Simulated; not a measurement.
# Cl8Pa2, a composed functional: a self-consistent calculation at fixed positions

Program: an electronic-structure code (development build), plane waves with its own PAW datasets. The cell is a known structure type with other elements put in, then strained and with its atoms displaced. It was generated, and needn't be a real material.

## Input

Lengths are in Å, energies in eV and positions fractional. Keys for the starting density, mixing and convergence are left out.

```yaml
crystal:
  lattice:
    - [-4.247559, 4.243288, 3.890819]
    - [4.073634, -4.198289, 3.64804]
    - [4.33102, 4.281749, -3.840917]
  atoms:
    - { symbol: Cl, position: [0.346386, 0.814718, 0.543842] }
    - { symbol: Cl, position: [0.776375, 0.722458, 0.436014] }
    - { symbol: Cl, position: [0.790761, 0.835592, 0.98181] }
    - { symbol: Cl, position: [0.809381, 0.359755, 0.069004] }
    - { symbol: Cl, position: [0.641391, 0.19959, 0.456662] }
    - { symbol: Cl, position: [0.190404, 0.671364, 0.954805] }
    - { symbol: Cl, position: [0.27478, 0.199773, 0.077715] }
    - { symbol: Cl, position: [0.212498, 0.268098, 0.589774] }
    - { symbol: Pa, position: [0.096635, 0.850956, 0.245849] }
    - { symbol: Pa, position: [0.858396, 0.103766, 0.746799] }
kpoints:
  mp_grid: { grid: [3, 4, 3], shift: [0.0, 0.0, 0.0] }
magnetization:
  spin_polarized: false
scf:
  occupations: { method: tetrahedron }
  lower_state_search: "off"
hamiltonian:
  pseudopotentials: { kind: paw }
  xc: { exchange: { b88: 0.77, slater: 0.23 }, correlation: pbesol }
basis:
  ecutwfc: 420
```

## Result

- Free energy: -35793.2373 eV per cell, -3579.3237 eV per atom (its zero depends on the PAW datasets)
- Valence electrons: 82
- k-points at the start of the run: 19
- Spin: not polarised

Electrons near each atom are the smooth valence density's integral over a sphere (radii in Å: Cl 1.28, Pa 1.40). The spheres may overlap, only waves up to 11 Å⁻¹ are summed, and the values aren't ionic charges.

| Atom | Electrons |
|---|---|
| Cl 1 | 6.29 |
| Cl 2 | 6.24 |
| Cl 3 | 6.37 |
| Cl 4 | 6.26 |
| Cl 5 | 6.23 |
| Cl 6 | 6.25 |
| Cl 7 | 6.19 |
| Cl 8 | 6.19 |
| Pa 9 | 9.81 |
| Pa 10 | 9.63 |

Long-wave Fourier components of the smooth valence density, as its integral over the cell times exp(-iG·r), in electrons:

| h k l | d, Å | Re | Im |
|---|---|---|---|
| 0 0 1 | 6.043 | 0.34 | -2.12 |
| 1 -1 0 | 5.922 | -0.18 | -3.12 |
| 1 0 -1 | 5.740 | 13.7 | 0.68 |
| 1 0 0 | 5.680 | 13.6 | 1.47 |
| 0 1 -1 | 5.609 | -12.9 | -1.25 |
| 0 1 0 | 5.483 | 13.3 | 1.56 |
| 1 -1 1 | 4.262 | -18.4 | -1.38 |
| 1 -1 -1 | 4.198 | 19.3 | -0.72 |
| 1 1 -1 | 3.766 | 1.46 | 1.64 |
| 1 0 -2 | 3.441 | 0.52 | 1.12 |
| 0 1 -2 | 3.429 | 4.18 | 2.32 |
| 2 -1 0 | 3.415 | -0.53 | 0.46 |
| 2 -1 -1 | 3.411 | -1.96 | -0.18 |
| 1 0 1 | 3.402 | 4.68 | -0.88 |

This state isn't known to be the ground state.
